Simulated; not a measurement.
# LuCdS2, r2SCAN: a self-consistent calculation at fixed positions

Program: an electronic-structure code (development build), plane waves with its own PAW datasets. The cell is a known structure type with other elements put in, at an estimated volume. It was generated, and needn't be a real material.

## Input

Lengths are in Å, energies in eV and positions fractional. Keys for the starting density, mixing and convergence are left out.

```yaml
crystal:
  lattice:
    - [3.775347, 0.0, 0.0]
    - [-1.887674, 3.269552, 0.0]
    - [-1.887674, 1.089851, 6.969746]
  atoms:
    - { symbol: Lu, position: [0.5, 0.5, 0.5] }
    - { symbol: Cd, position: [0.0, 0.0, 0.0] }
    - { symbol: S, position: [0.23369, 0.76631, 0.70107] }
    - { symbol: S, position: [0.76631, 0.23369, 0.29893] }
kpoints:
  mp_grid: { grid: [6, 6, 3], shift: [0.0, 0.0, 0.0] }
magnetization:
  spin_polarized: false
scf:
  occupations: { method: fermi_dirac }
  lower_state_search: "off"
hamiltonian:
  pseudopotentials: { kind: paw }
  xc: r2scan
basis:
  ecutwfc: 500
```

## Result

- Free energy: -24828.9137 eV per cell, -6207.2284 eV per atom (its zero depends on the PAW datasets)
- Energy extrapolated to zero smearing: -24828.8789 eV per cell
- Valence electrons: 57
- k-points at the start of the run: 34
- Spin: not polarised

Electrons near each atom are the smooth valence density's integral over a sphere (radii in Å: Lu 1.40, Cd 1.40, S 1.32). The spheres may overlap, only waves up to 11 Å⁻¹ are summed, and the values aren't ionic charges.

| Atom | Electrons |
|---|---|
| Lu 1 | 23.07 |
| Cd 2 | 18.53 |
| S 3 | 5.50 |
| S 4 | 5.50 |

Long-wave Fourier components of the smooth valence density, as its integral over the cell times exp(-iG·r), in electrons:

| h k l | d, Å | Re | Im |
|---|---|---|---|
| 0 0 1 | 6.970 | -7.72 | 0.00 |
| 0 0 2 | 3.485 | 27.9 | 0.00 |
| 1 0 0 | 3.230 | -3.15 | 0.00 |
| 0 1 0 | 3.230 | -3.15 | 0.00 |
| 1 -1 -1 | 3.230 | -3.15 | 0.00 |
| 1 0 -1 | 3.120 | 25.8 | 0.00 |
| 1 -1 0 | 3.120 | 25.8 | 0.00 |
| 0 1 1 | 3.120 | 25.8 | 0.00 |
| 1 0 1 | 2.772 | 33.4 | 0.00 |
| 0 1 -1 | 2.772 | 33.4 | 0.00 |
| 1 -1 -2 | 2.772 | 33.3 | 0.00 |
| 1 0 -2 | 2.576 | -1.60 | 0.00 |
| 1 -1 1 | 2.576 | -1.61 | 0.00 |
| 0 1 2 | 2.576 | -1.60 | 0.00 |

This state isn't known to be the ground state.
